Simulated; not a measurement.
# F14I2, a composed functional: a self-consistent calculation at fixed positions

Program: an electronic-structure code (development build), plane waves with its own PAW datasets. The cell is disordered. It was generated, and needn't be a real material.

## Input

Lengths are in Å, energies in eV and positions fractional. Keys for the starting density, mixing and convergence are left out.

```yaml
crystal:
  lattice:
    - [6.060882, -0.97432, 0.589942]
    - [0.870445, 6.439008, -0.419832]
    - [-1.23025, -1.718362, 6.328034]
  atoms:
    - { symbol: F, position: [0.326947, 0.79617, 0.058206] }
    - { symbol: F, position: [0.011222, 0.500788, 0.517925] }
    - { symbol: F, position: [0.342049, 0.67185, 0.690094] }
    - { symbol: F, position: [0.137808, 0.061932, 0.283686] }
    - { symbol: I, position: [0.780228, 0.716585, 0.910575] }
    - { symbol: I, position: [0.560714, 0.374802, 0.32176] }
    - { symbol: F, position: [0.295799, 0.337823, 0.718709] }
    - { symbol: F, position: [0.345918, 0.104582, 0.901508] }
    - { symbol: F, position: [0.957941, 0.191268, 0.598692] }
    - { symbol: F, position: [0.592065, 0.922454, 0.329] }
    - { symbol: F, position: [0.173748, 0.47151, 0.050697] }
    - { symbol: F, position: [0.88759, 0.732414, 0.355005] }
    - { symbol: F, position: [0.606731, 0.159815, 0.668126] }
    - { symbol: F, position: [0.078283, 0.89802, 0.670482] }
    - { symbol: F, position: [0.286496, 0.758201, 0.390479] }
    - { symbol: F, position: [0.845904, 0.283938, 0.957098] }
kpoints:
  mp_grid: { grid: [3, 3, 3], shift: [0.5, 0.5, 0.0] }
magnetization:
  spin_polarized: false
scf:
  occupations: { method: fermi_dirac }
  lower_state_search: "off"
hamiltonian:
  pseudopotentials: { kind: paw }
  xc: { exchange: { rpbe: 0.67, slater: 0.33 }, correlation: pbe }
basis:
  ecutwfc: 420
```

## Result

- Free energy: -26072.0803 eV per cell, -1629.5050 eV per atom (its zero depends on the PAW datasets)
- Energy extrapolated to zero smearing: -26071.4828 eV per cell
- Valence electrons: 132
- k-points at the start of the run: 14
- Spin: not polarised

Electrons near each atom are the smooth valence density's integral over a sphere (radii in Å: F 0.96, I 1.40). The spheres may overlap, only waves up to 11 Å⁻¹ are summed, and the values aren't ionic charges.

| Atom | Electrons |
|---|---|
| F 1 | 6.33 |
| F 2 | 6.36 |
| F 3 | 6.35 |
| F 4 | 6.34 |
| I 5 | 14.47 |
| I 6 | 14.43 |
| F 7 | 6.31 |
| F 8 | 6.33 |
| F 9 | 6.29 |
| F 10 | 6.36 |
| F 11 | 6.33 |
| F 12 | 6.36 |
| F 13 | 6.32 |
| F 14 | 6.31 |
| F 15 | 6.31 |
| F 16 | 6.36 |

Long-wave Fourier components of the smooth valence density, as its integral over the cell times exp(-iG·r), in electrons:

| h k l | d, Å | Re | Im |
|---|---|---|---|
| 0 0 1 | 6.260 | -5.57 | 2.87 |
| 1 0 0 | 6.151 | -0.20 | -5.38 |
| 0 1 0 | 6.114 | -4.26 | 4.67 |
| 0 1 -1 | 5.394 | -5.59 | 3.15 |
| 1 0 -1 | 4.536 | -4.20 | -6.33 |
| 1 -1 0 | 4.452 | -2.51 | -8.80 |
| 1 0 1 | 4.253 | 0.06 | 10.3 |
| 1 1 0 | 4.230 | 1.34 | 2.56 |
| 1 1 -1 | 4.077 | -12.6 | -1.31 |
| 1 -1 1 | 4.035 | -2.41 | 2.50 |
| 0 1 1 | 3.775 | 3.63 | 6.12 |
| 1 -1 -1 | 3.323 | 10.5 | -0.25 |
| 0 1 -2 | 3.279 | 0.83 | 6.58 |
| 0 2 -1 | 3.216 | -22.9 | 9.06 |

This state isn't known to be the ground state.
